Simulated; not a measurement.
# Sn2Zr2, PBE: a self-consistent calculation at fixed positions

Program: an electronic-structure code (development build), plane waves with its own PAW datasets. The cell is a known structure type with other elements put in, then strained and with its atoms displaced. It was generated, and needn't be a real material.

## Input

Lengths are in Å, energies in eV and positions fractional. Keys for the starting density, mixing and convergence are left out.

```yaml
crystal:
  lattice:
    - [0.002189, 4.24333, -0.006858]
    - [4.158122, 0.002189, -0.003674]
    - [2.084375, 2.130636, -4.804174]
  atoms:
    - { symbol: Sn, position: [0.526209, 0.531481, 0.013422] }
    - { symbol: Sn, position: [0.261892, 0.790587, 0.481857] }
    - { symbol: Zr, position: [0.976065, 0.048445, 0.002055] }
    - { symbol: Zr, position: [0.737639, 0.260929, 0.485164] }
kpoints:
  mp_grid: { grid: [5, 5, 4], shift: [0.0, 0.0, 0.5] }
magnetization:
  spin_polarized: false
scf:
  occupations: { method: fermi_dirac }
  lower_state_search: "off"
hamiltonian:
  pseudopotentials: { kind: paw }
  xc: pbe
basis:
  ecutwfc: 420
```

## Result

- Free energy: -20417.3287 eV per cell, -5104.3322 eV per atom (its zero depends on the PAW datasets)
- Energy extrapolated to zero smearing: -20417.2892 eV per cell
- Valence electrons: 52
- k-points at the start of the run: 50
- Spin: not polarised

Electrons near each atom are the smooth valence density's integral over a sphere (radii in Å: Sn 1.40, Zr 1.40). The spheres may overlap, only waves up to 11 Å⁻¹ are summed, and the values aren't ionic charges.

| Atom | Electrons |
|---|---|
| Sn 1 | 12.50 |
| Sn 2 | 12.48 |
| Zr 3 | 10.15 |
| Zr 4 | 10.14 |

Long-wave Fourier components of the smooth valence density, as its integral over the cell times exp(-iG·r), in electrons:

| h k l | d, Å | Re | Im |
|---|---|---|---|
| 0 0 1 | 4.799 | 0.07 | -3.14 |
| 1 0 1 | 3.886 | -1.04 | 5.81 |
| 1 0 0 | 3.876 | -3.49 | 0.60 |
| 0 1 1 | 3.818 | -3.81 | -1.79 |
| 0 1 0 | 3.813 | -0.42 | 1.58 |
| 1 1 1 | 2.971 | -0.65 | -3.35 |
| 1 -1 0 | 2.968 | -0.42 | 0.57 |
| 1 0 2 | 2.559 | -2.14 | 0.50 |
| 1 0 -1 | 2.551 | -1.11 | 3.54 |
| 0 1 2 | 2.538 | -1.33 | 3.30 |
| 0 1 -1 | 2.533 | -4.16 | -2.41 |
| 1 1 2 | 2.530 | 22.0 | -4.11 |
| 1 -1 1 | 2.526 | 22.3 | 4.78 |
| 1 -1 -1 | 2.523 | 22.5 | 3.63 |

This state isn't known to be the ground state.
